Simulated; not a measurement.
# I2Na2Cl4F4, PBE: a self-consistent calculation at fixed positions

Program: an electronic-structure code (development build), plane waves with its own PAW datasets. The cell is disordered. It was generated, and needn't be a real material.

## Input

Lengths are in Å, energies in eV and positions fractional. Keys for the starting density, mixing and convergence are left out.

```yaml
crystal:
  lattice:
    - [6.76174, 0.65295, 1.146764]
    - [-1.141943, 6.014839, 0.430486]
    - [0.385548, -0.227957, 6.589553]
  atoms:
    - { symbol: I, position: [0.003919, 0.68568, 0.565552] }
    - { symbol: I, position: [0.70004, 0.219709, 0.626181] }
    - { symbol: Na, position: [0.376143, 0.603862, 0.830993] }
    - { symbol: Na, position: [0.782773, 0.901784, 0.190206] }
    - { symbol: Cl, position: [0.85305, 0.435043, 0.972745] }
    - { symbol: Cl, position: [0.300754, 0.9248, 0.208648] }
    - { symbol: Cl, position: [0.478248, 0.425187, 0.330947] }
    - { symbol: Cl, position: [0.135611, 0.165028, 0.580584] }
    - { symbol: F, position: [0.547827, 0.203636, 0.034627] }
    - { symbol: F, position: [0.16088, 0.031901, 0.916894] }
    - { symbol: F, position: [0.963303, 0.386051, 0.288941] }
    - { symbol: F, position: [0.417388, 0.951778, 0.523218] }
kpoints:
  mp_grid: { grid: [3, 3, 3], shift: [0.5, 0.5, 0.0] }
magnetization:
  spin_polarized: false
scf:
  occupations: { method: fermi_dirac }
  lower_state_search: "off"
hamiltonian:
  pseudopotentials: { kind: paw }
  xc: pbe
basis:
  ecutwfc: 420
```

## Result

- Free energy: -25544.2065 eV per cell, -2128.6839 eV per atom (its zero depends on the PAW datasets)
- Energy extrapolated to zero smearing: -25544.0509 eV per cell
- Valence electrons: 108
- k-points at the start of the run: 14
- Spin: not polarised

Electrons near each atom are the smooth valence density's integral over a sphere (radii in Å: I 1.40, Na 1.40, Cl 1.28, F 0.96). The spheres may overlap, only waves up to 11 Å⁻¹ are summed, and the values aren't ionic charges.

| Atom | Electrons |
|---|---|
| I 1 | 14.82 |
| I 2 | 14.74 |
| Na 3 | 8.05 |
| Na 4 | 8.07 |
| Cl 5 | 6.01 |
| Cl 6 | 5.93 |
| Cl 7 | 6.02 |
| Cl 8 | 5.93 |
| F 9 | 6.53 |
| F 10 | 6.51 |
| F 11 | 6.54 |
| F 12 | 6.55 |

Long-wave Fourier components of the smooth valence density, as its integral over the cell times exp(-iG·r), in electrons:

| h k l | d, Å | Re | Im |
|---|---|---|---|
| 1 0 0 | 6.696 | 3.82 | 4.13 |
| 0 0 1 | 6.437 | -13.6 | 5.12 |
| 0 1 0 | 6.113 | 4.45 | -8.93 |
| 1 0 1 | 5.263 | -5.18 | -0.69 |
| 1 -1 0 | 4.721 | -21.2 | -16.4 |
| 0 1 1 | 4.532 | 3.25 | -5.46 |
| 0 1 -1 | 4.339 | -0.71 | 0.15 |
| 1 1 0 | 4.333 | 7.31 | 4.75 |
| 1 0 -1 | 4.197 | -11.4 | -2.35 |
| 1 -1 1 | 4.052 | 15.6 | -1.62 |
| 1 1 1 | 3.927 | 1.96 | 5.64 |
| 1 -1 -1 | 3.601 | 8.43 | 11.1 |
| 2 0 0 | 3.348 | 5.29 | 5.08 |
| 1 1 -1 | 3.334 | 6.52 | -19.9 |

This state isn't known to be the ground state.
